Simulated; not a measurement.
# CsCrS2Cu2Cl2, PBE: a self-consistent calculation at fixed positions

Program: an electronic-structure code (development build), plane waves with its own PAW datasets. The cell is a stack of two films. It was generated, and needn't be a real material.

## Input

Lengths are in Å, energies in eV and positions fractional. Keys for the starting density, mixing and convergence are left out.

```yaml
crystal:
  lattice:
    - [3.843552, 0.019444, 0.048478]
    - [1.938615, 3.282898, 0.034101]
    - [0.178655, 0.041966, 14.188755]
  atoms:
    - { symbol: Cs, position: [0.578935, 0.659097, 0.303845] }
    - { symbol: Cr, position: [0.286433, 0.368145, 0.065561] }
    - { symbol: S, position: [0.238815, 0.344754, 0.451859] }
    - { symbol: S, position: [0.085259, 0.885567, 0.149508] }
    - { symbol: Cu, position: [0.239116, 0.719686, 0.618134] }
    - { symbol: Cu, position: [0.678839, 0.936507, 0.827818] }
    - { symbol: Cl, position: [0.610272, 0.993511, 0.681704] }
    - { symbol: Cl, position: [0.961534, 0.336409, 0.861214] }
kpoints:
  mp_grid: { grid: [6, 6, 2], shift: [0.0, 0.0, 0.0] }
magnetization:
  spin_polarized: false
scf:
  occupations: { method: fermi_dirac }
  lower_state_search: "off"
hamiltonian:
  pseudopotentials: { kind: paw }
  xc: pbe
basis:
  ecutwfc: 420
```

## Result

- Free energy: -26259.8341 eV per cell, -3282.4793 eV per atom (its zero depends on the PAW datasets)
- Energy extrapolated to zero smearing: -26259.6313 eV per cell
- Valence electrons: 87
- k-points at the start of the run: 40
- Spin: not polarised

Electrons near each atom are the smooth valence density's integral over a sphere (radii in Å: Cs 1.40, Cr 1.40, S 1.32, Cu 1.40, Cl 1.28). The spheres may overlap, only waves up to 11 Å⁻¹ are summed, and the values aren't ionic charges.

| Atom | Electrons |
|---|---|
| Cs 1 | 6.80 |
| Cr 2 | 13.09 |
| S 3 | 5.08 |
| S 4 | 5.46 |
| Cu 5 | 18.29 |
| Cu 6 | 19.12 |
| Cl 7 | 6.43 |
| Cl 8 | 6.44 |

Long-wave Fourier components of the smooth valence density, as its integral over the cell times exp(-iG·r), in electrons:

| h k l | d, Å | Re | Im |
|---|---|---|---|
| 0 0 1 | 14.185 | 4.07 | 20.6 |
| 0 0 2 | 7.093 | -7.70 | -8.45 |
| 0 0 3 | 4.728 | -4.47 | -0.20 |
| 0 0 4 | 3.546 | -27.4 | -23.3 |
| 1 1 0 | 3.329 | -6.01 | 19.3 |
| 1 0 0 | 3.299 | -7.17 | -10.4 |
| 0 1 0 | 3.273 | 4.86 | 12.8 |
| 1 1 1 | 3.258 | -26.2 | 2.48 |
| 1 0 1 | 3.227 | -9.03 | 6.45 |
| 1 1 -1 | 3.223 | -6.59 | 9.26 |
| 1 0 -1 | 3.200 | 9.18 | 12.8 |
| 0 1 1 | 3.193 | -8.95 | 1.11 |
| 0 1 -1 | 3.185 | 15.2 | -29.5 |
| 1 1 2 | 3.042 | 11.0 | -19.3 |

This state isn't known to be the ground state.
